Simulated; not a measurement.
# CdGaO2, PBE: a self-consistent calculation at fixed positions

Program: an electronic-structure code (development build), plane waves with its own PAW datasets. The cell is a known structure type with other elements put in, then strained and with its atoms displaced. It was generated, and needn't be a real material.

## Input

Lengths are in Å, energies in eV and positions fractional. Keys for the starting density, mixing and convergence are left out.

```yaml
crystal:
  lattice:
    - [2.769866, 1.454214, -0.106624]
    - [2.91854, -1.709742, -0.067225]
    - [0.296021, 0.061484, -5.552725]
  atoms:
    - { symbol: Cd, position: [0.97889, 0.953264, 0.979077] }
    - { symbol: Ga, position: [0.550723, 0.487585, 0.463206] }
    - { symbol: O, position: [0.353902, 0.311015, 0.213041] }
    - { symbol: O, position: [0.639402, 0.597362, 0.789291] }
kpoints:
  mp_grid: { grid: [7, 6, 3], shift: [0.5, 0.0, 0.0] }
magnetization:
  spin_polarized: false
scf:
  occupations: { method: fermi_dirac }
  lower_state_search: "off"
hamiltonian:
  pseudopotentials: { kind: paw }
  xc: pbe
basis:
  ecutwfc: 420
```

## Result

- Free energy: -13169.8176 eV per cell, -3292.4544 eV per atom (its zero depends on the PAW datasets)
- Energy extrapolated to zero smearing: -13169.7949 eV per cell
- Valence electrons: 45
- k-points at the start of the run: 64
- Spin: not polarised

Electrons near each atom are the smooth valence density's integral over a sphere (radii in Å: Cd 1.40, Ga 1.40, O 0.95). The spheres may overlap, only waves up to 11 Å⁻¹ are summed, and the values aren't ionic charges.

| Atom | Electrons |
|---|---|
| Cd 1 | 19.23 |
| Ga 2 | 12.37 |
| O 3 | 5.72 |
| O 4 | 5.73 |

Long-wave Fourier components of the smooth valence density, as its integral over the cell times exp(-iG·r), in electrons:

| h k l | d, Å | Re | Im |
|---|---|---|---|
| 0 0 1 | 5.539 | 8.93 | -0.29 |
| 0 1 0 | 2.870 | -1.43 | 1.58 |
| 1 1 0 | 2.826 | 18.4 | 2.67 |
| 0 0 2 | 2.770 | 12.4 | 7.27 |
| 1 0 0 | 2.650 | -0.85 | 4.15 |
| 1 1 1 | 2.609 | 8.97 | 8.69 |
| 0 1 1 | 2.566 | 11.8 | 5.42 |
| 0 1 -1 | 2.531 | 24.4 | 2.08 |
| 1 0 1 | 2.453 | 12.2 | 2.21 |
| 1 1 -1 | 2.435 | -3.38 | 4.64 |
| 1 0 -1 | 2.333 | 22.2 | -3.92 |
| 1 1 2 | 2.068 | 18.4 | 8.90 |
| 0 1 2 | 2.010 | 3.16 | 1.69 |
| 1 0 2 | 1.980 | 2.84 | 2.55 |

This state isn't known to be the ground state.
